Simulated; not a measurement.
# Ca2IP, PBE: a self-consistent calculation at fixed positions

Program: an electronic-structure code (development build), plane waves with its own PAW datasets. The cell matches entry 1538036 of the Crystallography Open Database, at 1.019 times its volume per atom.

## Input

Lengths are in Å, energies in eV and positions fractional. Keys for the starting density, mixing and convergence are left out.

```yaml
crystal:
  lattice:
    - [4.337116, 0.0, 0.0]
    - [-2.168558, 3.756053, 0.0]
    - [-2.168558, 1.252018, 7.443206]
  atoms:
    - { symbol: Ca, position: [0.2297, 0.7703, 0.6891] }
    - { symbol: Ca, position: [0.7703, 0.2297, 0.3109] }
    - { symbol: I, position: [0.0, 0.0, 0.0] }
    - { symbol: P, position: [0.5, 0.5, 0.5] }
kpoints:
  mp_grid: { grid: [5, 5, 3], shift: [0.5, 0.5, 0.5] }
magnetization:
  spin_polarized: false
scf:
  occupations: { method: fermi_dirac, width: 0.0216 }
  lower_state_search: "off"
hamiltonian:
  pseudopotentials: { kind: paw }
  xc: pbe
basis:
  ecutwfc: 420
```

## Result

- Free energy: -11908.0232 eV per cell, -2977.0058 eV per atom (its zero depends on the PAW datasets)
- Energy extrapolated to zero smearing: -11908.0232 eV per cell
- Valence electrons: 42
- k-points at the start of the run: 24
- Spin: not polarised

Electrons near each atom are the smooth valence density's integral over a sphere (radii in Å: Ca 1.40, I 1.40, P 1.39). The spheres may overlap, only waves up to 11 Å⁻¹ are summed, and the values aren't ionic charges.

| Atom | Electrons |
|---|---|
| Ca 1 | 8.43 |
| Ca 2 | 8.43 |
| I 3 | 15.14 |
| P 4 | 4.53 |

Long-wave Fourier components of the smooth valence density, as its integral over the cell times exp(-iG·r), in electrons:

| h k l | d, Å | Re | Im |
|---|---|---|---|
| 0 0 1 | 7.443 | 4.36 | 0.00 |
| 0 0 2 | 3.722 | 5.31 | 0.00 |
| 0 1 0 | 3.704 | 10.8 | 0.00 |
| 1 0 0 | 3.704 | 10.8 | 0.00 |
| 1 -1 -1 | 3.704 | 10.8 | 0.00 |
| 0 1 1 | 3.560 | 1.89 | 0.00 |
| 1 0 -1 | 3.560 | 1.89 | 0.00 |
| 1 -1 0 | 3.560 | 1.89 | 0.00 |
| 0 1 -1 | 3.116 | 22.5 | 0.00 |
| 1 0 1 | 3.116 | 22.5 | 0.00 |
| 1 -1 -2 | 3.116 | 22.5 | 0.00 |
| 1 0 -2 | 2.874 | 14.6 | 0.00 |
| 0 1 2 | 2.874 | 14.6 | 0.00 |
| 1 -1 1 | 2.874 | 14.6 | 0.00 |

This state isn't known to be the ground state.
